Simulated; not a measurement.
# Sr2SbMnO6, PBE: a self-consistent calculation at fixed positions

Program: an electronic-structure code (development build), plane waves with its own PAW datasets. The cell is strained, with displaced atoms. It was generated, and needn't be a real material.

## Input

Lengths are in Å, energies in eV and positions fractional. Keys for the starting density, mixing and convergence are left out.

```yaml
crystal:
  lattice:
    - [-0.00467, 5.554039, 0.003844]
    - [5.563329, -0.00467, 0.007699]
    - [2.77373, 2.771888, -4.030389]
  atoms:
    - { symbol: Sr, position: [0.263781, 0.764205, 0.482387] }
    - { symbol: Sr, position: [0.746892, 0.234294, 0.499214] }
    - { symbol: Sb, position: [0.973011, 0.976676, 0.020349] }
    - { symbol: Mn, position: [0.524015, 0.492999, 0.979626] }
    - { symbol: O, position: [0.774704, 0.770357, 0.474795] }
    - { symbol: O, position: [0.248984, 0.254212, 0.524815] }
    - { symbol: O, position: [0.302134, 0.277816, 0.928671] }
    - { symbol: O, position: [0.269945, 0.787882, 0.940346] }
    - { symbol: O, position: [0.773369, 0.760245, 0.970779] }
    - { symbol: O, position: [0.802057, 0.236247, 0.923444] }
kpoints:
  mp_grid: { grid: [4, 4, 5], shift: [0.5, 0.5, 0.0] }
magnetization:
  spin_polarized: false
scf:
  occupations: { method: fermi_dirac }
  lower_state_search: "off"
hamiltonian:
  pseudopotentials: { kind: paw }
  xc: pbe
basis:
  ecutwfc: 420
```

## Result

- Free energy: -20878.6006 eV per cell, -2087.8601 eV per atom (its zero depends on the PAW datasets)
- Energy extrapolated to zero smearing: -20878.4526 eV per cell
- Valence electrons: 86
- k-points at the start of the run: 40
- Spin: not polarised

Electrons near each atom are the smooth valence density's integral over a sphere (radii in Å: Sr 1.40, Sb 1.40, Mn 1.40, O 0.95). The spheres may overlap, only waves up to 11 Å⁻¹ are summed, and the values aren't ionic charges.

| Atom | Electrons |
|---|---|
| Sr 1 | 8.03 |
| Sr 2 | 8.06 |
| Sb 3 | 14.90 |
| Mn 4 | 14.73 |
| O 5 | 5.81 |
| O 6 | 5.68 |
| O 7 | 5.67 |
| O 8 | 5.72 |
| O 9 | 5.82 |
| O 10 | 5.88 |

Long-wave Fourier components of the smooth valence density, as the integral over the cell of the density times exp(-iG·r), in electrons:

| h k l | d, Å | Re | Im |
|---|---|---|---|
| 0 1 0 | 4.587 | 1.75 | 0.94 |
| 1 0 0 | 4.579 | -0.91 | 3.60 |
| 0 1 1 | 4.575 | 2.64 | -0.97 |
| 1 0 1 | 4.573 | 0.65 | 0.85 |
| 0 0 1 | 4.036 | 18.9 | 6.99 |
| 1 -1 0 | 3.934 | 20.5 | -1.27 |
| 1 1 1 | 3.927 | 20.0 | 2.03 |
| 1 1 0 | 2.819 | 17.9 | 3.11 |
| 1 -1 1 | 2.818 | 18.3 | -2.10 |
| 1 -1 -1 | 2.816 | 18.4 | -1.75 |
| 1 1 2 | 2.811 | 17.1 | 6.13 |
| 0 2 1 | 2.782 | 18.2 | -0.12 |
| 2 0 1 | 2.777 | 17.6 | 0.26 |
| 0 1 -1 | 2.425 | -4.99 | 3.09 |

This state isn't known to be the ground state. Spin polarisation was switched off, and a magnetic state may lie much lower.
